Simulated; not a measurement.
# O6PtFe2H6, r2SCAN: a self-consistent calculation at fixed positions

Program: an electronic-structure code (development build), plane waves with its own PAW datasets. The cell is a known structure type with other elements put in, then strained and with its atoms displaced. It was generated, and needn't be a real material.

## Input

Lengths are in Å, energies in eV and positions fractional. Keys for the starting density, mixing and convergence are left out.

```yaml
crystal:
  lattice:
    - [2.712327, 4.643281, 0.011405]
    - [-2.665074, 4.615999, 0.113427]
    - [-0.083196, 0.058773, 4.498909]
  atoms:
    - { symbol: O, position: [0.280684, 0.747185, 0.257352] }
    - { symbol: O, position: [0.99508, 0.283539, 0.24183] }
    - { symbol: O, position: [0.723783, 0.984144, 0.242618] }
    - { symbol: O, position: [0.712778, 0.253647, 0.749411] }
    - { symbol: O, position: [0.011325, 0.701646, 0.765927] }
    - { symbol: O, position: [0.26566, 0.031267, 0.758139] }
    - { symbol: Pt, position: [0.979329, 0.01593, 0.003666] }
    - { symbol: Fe, position: [0.330406, 0.312146, 0.002512] }
    - { symbol: Fe, position: [0.669072, 0.689303, 0.995959] }
    - { symbol: H, position: [0.350614, 0.805807, 0.405141] }
    - { symbol: H, position: [0.86679, 0.323002, 0.397119] }
    - { symbol: H, position: [0.818802, 0.840056, 0.410121] }
    - { symbol: H, position: [0.656235, 0.195063, 0.597849] }
    - { symbol: H, position: [0.136497, 0.662261, 0.606819] }
    - { symbol: H, position: [0.205417, 0.142849, 0.598215] }
kpoints:
  mp_grid: { grid: [4, 4, 4], shift: [0.0, 0.5, 0.0] }
magnetization:
  spin_polarized: false
scf:
  occupations: { method: cold, width: 0.0316 }
  lower_state_search: "off"
hamiltonian:
  pseudopotentials: { kind: paw }
  xc: r2scan
basis:
  ecutwfc: 500
```

## Result

- Free energy: -25001.4449 eV per cell, -1666.7630 eV per atom (its zero depends on the PAW datasets)
- Energy extrapolated to zero smearing: -25001.4451 eV per cell
- Valence electrons: 92
- k-points at the start of the run: 32
- Spin: not polarised

Electrons near each atom are the smooth valence density's integral over a sphere (radii in Å: O 0.95, Pt 1.40, Fe 1.40, H 0.66). The spheres may overlap, only waves up to 11 Å⁻¹ are summed, and the values aren't ionic charges.

| Atom | Electrons |
|---|---|
| O 1 | 6.03 |
| O 2 | 6.04 |
| O 3 | 6.03 |
| O 4 | 6.18 |
| O 5 | 5.98 |
| O 6 | 6.07 |
| Pt 7 | 19.00 |
| Fe 8 | 15.54 |
| Fe 9 | 15.45 |
| H 10 | 1.25 |
| H 11 | 1.16 |
| H 12 | 1.00 |
| H 13 | 1.34 |
| H 14 | 1.14 |
| H 15 | 1.38 |

Long-wave Fourier components of the smooth valence density, as its integral over the cell times exp(-iG·r), in electrons:

| h k l | d, Å | Re | Im |
|---|---|---|---|
| 1 0 0 | 4.670 | 8.32 | 1.43 |
| 1 1 0 | 4.628 | 2.78 | 0.63 |
| 0 1 0 | 4.626 | 11.9 | -1.96 |
| 0 0 1 | 4.495 | 38.6 | -0.12 |
| 0 1 1 | 3.300 | 4.09 | -1.93 |
| 1 0 -1 | 3.270 | -0.75 | 1.88 |
| 1 1 1 | 3.269 | -6.65 | -0.17 |
| 1 0 1 | 3.208 | 0.73 | 1.34 |
| 1 1 -1 | 3.182 | -2.28 | 1.38 |
| 0 1 -1 | 3.152 | 0.29 | -0.34 |
| 2 1 0 | 2.689 | 17.6 | 1.38 |
| 1 -1 0 | 2.687 | 19.4 | 2.23 |
| 1 2 0 | 2.663 | 19.7 | -1.27 |
| 1 -1 -1 | 2.346 | 11.7 | 1.76 |

This state isn't known to be the ground state.
